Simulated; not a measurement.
# NaRuZr2F11, PBE: a self-consistent calculation at fixed positions

Program: an electronic-structure code (development build), plane waves with its own PAW datasets. The cell is a known structure type with other elements put in, at an estimated volume. It was generated, and needn't be a real material.

## Input

Lengths are in Å, energies in eV and positions fractional. Keys for the starting density, mixing and convergence are left out.

```yaml
crystal:
  lattice:
    - [4.597866, 3.408842, 0.0]
    - [4.597866, -3.408842, 0.0]
    - [3.477924, 0.0, -7.049434]
  atoms:
    - { symbol: Na, position: [0.0, 0.0, 0.0] }
    - { symbol: Ru, position: [0.0, 0.0, 0.5] }
    - { symbol: Zr, position: [0.5049, 0.5049, 0.76426] }
    - { symbol: Zr, position: [0.4951, 0.4951, 0.23574] }
    - { symbol: F, position: [0.5, 0.5, 0.5] }
    - { symbol: F, position: [0.3292, 0.6708, 0.0] }
    - { symbol: F, position: [0.6708, 0.3292, 0.0] }
    - { symbol: F, position: [0.2479, 0.2479, 0.3506] }
    - { symbol: F, position: [0.7521, 0.7521, 0.6494] }
    - { symbol: F, position: [0.2668, 0.2668, 0.8905] }
    - { symbol: F, position: [0.7332, 0.7332, 0.1095] }
    - { symbol: F, position: [0.222, 0.8088, 0.6876] }
    - { symbol: F, position: [0.1912, 0.778, 0.3124] }
    - { symbol: F, position: [0.778, 0.1912, 0.3124] }
    - { symbol: F, position: [0.8088, 0.222, 0.6876] }
kpoints:
  mp_grid: { grid: [4, 4, 3], shift: [0.0, 0.0, 0.5] }
magnetization:
  spin_polarized: false
scf:
  occupations: { method: fermi_dirac, width: 0.0293 }
  lower_state_search: "off"
hamiltonian:
  pseudopotentials: { kind: paw }
  xc: pbe
basis:
  ecutwfc: 420
```

## Result

- Free energy: -24640.3612 eV per cell, -1642.6907 eV per atom (its zero depends on the PAW datasets)
- Energy extrapolated to zero smearing: -24640.3612 eV per cell
- Valence electrons: 126
- k-points at the start of the run: 17
- Spin: not polarised

Electrons near each atom are the smooth valence density's integral over a sphere (radii in Å: Na 1.40, Ru 1.40, Zr 1.40, F 0.96). The spheres may overlap, only waves up to 11 Å⁻¹ are summed, and the values aren't ionic charges.

| Atom | Electrons |
|---|---|
| Na 1 | 8.38 |
| Ru 2 | 15.11 |
| Zr 3 | 10.30 |
| Zr 4 | 10.30 |
| F 5 | 6.77 |
| F 6 | 6.76 |
| F 7 | 6.76 |
| F 8 | 6.74 |
| F 9 | 6.74 |
| F 10 | 6.73 |
| F 11 | 6.73 |
| F 12 | 6.73 |
| F 13 | 6.73 |
| F 14 | 6.73 |
| F 15 | 6.73 |

Long-wave Fourier components of the smooth valence density, as its integral over the cell times exp(-iG·r), in electrons:

| h k l | d, Å | Re | Im |
|---|---|---|---|
| 0 0 1 | 7.049 | -5.32 | 0.00 |
| 0 1 0 | 5.255 | -3.57 | 0.00 |
| 1 0 0 | 5.255 | -3.57 | 0.00 |
| 0 1 1 | 4.931 | -12.3 | 0.00 |
| 1 0 1 | 4.931 | -12.3 | 0.00 |
| 1 1 1 | 4.541 | -5.21 | 0.00 |
| 1 1 0 | 4.123 | 52.8 | 0.00 |
| 0 1 -1 | 3.738 | -6.68 | 0.00 |
| 1 0 -1 | 3.738 | -6.68 | 0.00 |
| 1 1 2 | 3.571 | 2.04 | 0.00 |
| 0 0 2 | 3.525 | 4.37 | 0.00 |
| 1 -1 0 | 3.409 | 33.5 | 0.00 |
| 0 1 2 | 3.405 | 36.3 | 0.00 |
| 1 0 2 | 3.405 | 36.3 | 0.00 |

This state isn't known to be the ground state.
